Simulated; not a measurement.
# Zn, PBE: a self-consistent calculation at fixed positions

Program: an electronic-structure code (development build), plane waves with its own PAW datasets. The cell is a known structure type with other elements put in, at an estimated volume. It was generated, and needn't be a real material.

## Input

Lengths are in Å, energies in eV and positions fractional. Keys for the starting density, mixing and convergence are left out.

```yaml
crystal:
  lattice:
    - [-1.888228, 1.888228, 1.888228]
    - [1.888228, -1.888228, 1.888228]
    - [1.888228, 1.888228, -1.888228]
  atoms:
    - { symbol: Zn, position: [0.0, 0.0, 0.0] }
kpoints:
  mp_grid: { grid: [7, 7, 7], shift: [0.0, 0.0, 0.0] }
magnetization:
  spin_polarized: false
scf:
  occupations: { method: methfessel_paxton, width: 0.1814 }
  lower_state_search: "off"
hamiltonian:
  pseudopotentials: { kind: paw }
  xc: pbe
basis:
  ecutwfc: 420
```

## Result

- Free energy: -3318.4845 eV per cell, -3318.4845 eV per atom (its zero depends on the PAW datasets)
- Energy extrapolated to zero smearing: -3318.4837 eV per cell
- Valence electrons: 12
- k-points at the start of the run: 20
- Spin: not polarised

Electrons near each atom are the smooth valence density's integral over a sphere (radii in Å: Zn 1.40). The spheres may overlap, only waves up to 11 Å⁻¹ are summed, and the values aren't ionic charges.

| Atom | Electrons |
|---|---|
| Zn 1 | 10.81 |

Long-wave Fourier components of the smooth valence density, as its integral over the cell times exp(-iG·r), in electrons:

| h k l | d, Å | Re | Im |
|---|---|---|---|
| 0 0 1 | 2.670 | 7.85 | 0.00 |
| 0 1 0 | 2.670 | 7.85 | 0.00 |
| 0 1 -1 | 2.670 | 7.85 | 0.00 |
| 1 0 0 | 2.670 | 7.85 | 0.00 |
| 1 0 -1 | 2.670 | 7.85 | 0.00 |
| 1 -1 0 | 2.670 | 7.85 | 0.00 |
| 1 1 -1 | 1.888 | 6.12 | 0.00 |
| 1 -1 1 | 1.888 | 6.12 | 0.00 |
| 1 -1 -1 | 1.888 | 6.12 | 0.00 |
| 0 1 1 | 1.542 | 5.04 | 0.00 |
| 0 1 -2 | 1.542 | 5.04 | 0.00 |
| 0 2 -1 | 1.542 | 5.04 | 0.00 |
| 1 0 1 | 1.542 | 5.04 | 0.00 |
| 1 0 -2 | 1.542 | 5.04 | 0.00 |

This state isn't known to be the ground state.
